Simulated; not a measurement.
# B2Mo, LDA: a self-consistent calculation at fixed positions

Program: an electronic-structure code (development build), plane waves with its own PAW datasets. The cell is a known structure type with other elements put in, at an estimated volume. It was generated, and needn't be a real material.

## Input

Lengths are in Å, energies in eV and positions fractional. Keys for the starting density, mixing and convergence are left out.

```yaml
crystal:
  lattice:
    - [3.04809857, 0.0, 0.0]
    - [-1.52404928, 2.63973328, 0.0]
    - [0.0, 0.0, 3.28019197]
  atoms:
    - { symbol: B, position: [0.3333, 0.6667, 0.5] }
    - { symbol: B, position: [0.6666, 0.3333, 0.5] }
    - { symbol: Mo, position: [0.0, 0.0, 0.0] }
kpoints:
  mp_grid: { grid: [7, 7, 6], shift: [0.0, 0.0, 0.0] }
magnetization:
  spin_polarized: false
scf:
  occupations: { method: gaussian, width: 0.2011 }
  lower_state_search: "off"
hamiltonian:
  pseudopotentials: { kind: paw }
  xc: lda
basis:
  ecutwfc: 420
```

## Result

- Free energy: -5143.3995 eV per cell, -1714.4665 eV per atom (its zero depends on the PAW datasets)
- Energy extrapolated to zero smearing: -5143.3859 eV per cell
- Valence electrons: 20
- k-points at the start of the run: 64
- Spin: not polarised

Electrons near each atom are the smooth valence density's integral over a sphere (radii in Å: B 1.15, Mo 1.40). The spheres may overlap, only waves up to 11 Å⁻¹ are summed, and the values aren't ionic charges.

| Atom | Electrons |
|---|---|
| B 1 | 3.46 |
| B 2 | 3.46 |
| Mo 3 | 13.03 |

Long-wave Fourier components of the smooth valence density, as its integral over the cell times exp(-iG·r), in electrons:

| h k l | d, Å | Re | Im |
|---|---|---|---|
| 0 0 1 | 3.280 | 5.27 | 0.00 |
| 0 1 0 | 2.640 | 5.51 | 0.00 |
| 1 0 0 | 2.640 | 5.51 | 0.00 |
| 1 -1 0 | 2.640 | 5.51 | 0.00 |
| 0 1 1 | 2.057 | 5.15 | 0.00 |
| 0 1 -1 | 2.057 | 5.15 | 0.00 |
| 1 -1 1 | 2.057 | 5.15 | 0.00 |
| 1 -1 -1 | 2.057 | 5.15 | 0.00 |
| 1 0 1 | 2.057 | 5.15 | 0.00 |
| 1 0 -1 | 2.057 | 5.15 | 0.00 |
| 0 0 2 | 1.640 | 3.20 | 0.00 |
| 1 1 0 | 1.524 | 2.41 | 0.00 |
| 1 -2 0 | 1.524 | 2.41 | 0.00 |
| 2 -1 0 | 1.524 | 2.41 | 0.00 |

This state isn't known to be the ground state.
